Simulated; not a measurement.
# O7Cu4Cl, r2SCAN: a self-consistent calculation at fixed positions

Program: an electronic-structure code (development build), plane waves with its own PAW datasets. The system is an isolated atom, molecule or cluster in a periodic box.

## Input

Lengths are in Å, energies in eV and positions fractional. Keys for the starting density, mixing and convergence are left out.

```yaml
crystal:
  lattice:
    - [12.945597, 0.0, 0.0]
    - [0.0, 11.818885, 0.0]
    - [0.0, 0.0, 11.715052]
  atoms:
    - { symbol: O, position: [0.620566218, 0.368797959, 0.312378762] }
    - { symbol: O, position: [0.68122027, 0.608042073, 0.346026515] }
    - { symbol: Cu, position: [0.687162181, 0.47108386, 0.415649787], spin: 1 }
    - { symbol: Cl, position: [0.51280216, 0.497270418, 0.483496311] }
    - { symbol: O, position: [0.282685574, 0.44917495, 0.42531355] }
    - { symbol: O, position: [0.34160499, 0.690365607, 0.456974336] }
    - { symbol: Cu, position: [0.345401014, 0.55139317, 0.529686128], spin: 1 }
    - { symbol: O, position: [0.717314426, 0.511416332, 0.576074186] }
    - { symbol: O, position: [0.378024802, 0.593695769, 0.687621238] }
    - { symbol: O, position: [0.645172798, 0.316330294, 0.525074296] }
    - { symbol: Cu, position: [0.520096553, 0.309634393, 0.422657018], spin: 1 }
    - { symbol: Cu, position: [0.604356898, 0.426465758, 0.643442545], spin: 1 }
kpoints:
  mp_grid: { grid: [1, 1, 1], shift: [0.0, 0.0, 0.0] }
magnetization:
  spin_polarized: true
scf:
  occupations: { method: gaussian, width: 0.0176 }
hamiltonian:
  pseudopotentials: { kind: paw }
  xc: r2scan
basis:
  ecutwfc: 500
```

## Result

- Free energy: -31560.7469 eV per cell, -2630.0622 eV per atom (its zero depends on the PAW datasets)
- Energy extrapolated to zero smearing: -31560.7469 eV per cell
- Valence electrons: 125
- k-points at the start of the run: 1
- Spin: collinear
- Total spin moment of the cell: about 11.0 μB

Electrons near each atom are the smooth valence density's integral over a sphere (radii in Å: O 0.95, Cu 1.40, Cl 1.28). The spheres may overlap, only waves up to 11 Å⁻¹ are summed, and the values aren't ionic charges. The spin moments are the program's own, from other spheres that don't overlap.

| Atom | Electrons | Spin moment, μB |
|---|---|---|
| O 1 | 5.42 | 0.90 |
| O 2 | 5.29 | 1.18 |
| Cu 3 | 19.02 | 0.81 |
| Cl 4 | 6.30 | 0.22 |
| O 5 | 5.29 | 1.09 |
| O 6 | 5.26 | 1.24 |
| Cu 7 | 18.99 | 0.82 |
| O 8 | 5.39 | 0.96 |
| O 9 | 5.28 | 1.11 |
| O 10 | 5.44 | 0.79 |
| Cu 11 | 18.36 | 0.44 |
| Cu 12 | 18.40 | 0.46 |

Long-wave Fourier components of the smooth valence density, as its integral over the cell times exp(-iG·r), in electrons:

| h k l | d, Å | Re | Im |
|---|---|---|---|
| 1 0 0 | 12.946 | -77.7 | 21.1 |
| 0 1 0 | 11.819 | -95.4 | -21.4 |
| 0 0 1 | 11.715 | -98.5 | -6.36 |
| 1 1 0 | 8.728 | 79.0 | 3.63 |
| 1 -1 0 | 8.728 | 32.3 | -38.2 |
| 1 0 1 | 8.686 | 68.8 | -10.2 |
| 1 0 -1 | 8.686 | 52.2 | -13.9 |
| 0 1 1 | 8.320 | 67.8 | 16.7 |
| 0 1 -1 | 8.320 | 81.8 | 16.8 |
| 1 1 1 | 6.999 | -61.4 | 1.21 |
| 1 1 -1 | 6.999 | -61.3 | -14.3 |
| 1 -1 1 | 6.999 | -37.4 | 25.5 |
| 1 -1 -1 | 6.999 | -10.9 | 27.2 |
| 2 0 0 | 6.473 | -8.81 | -23.2 |

This state isn't known to be the ground state.
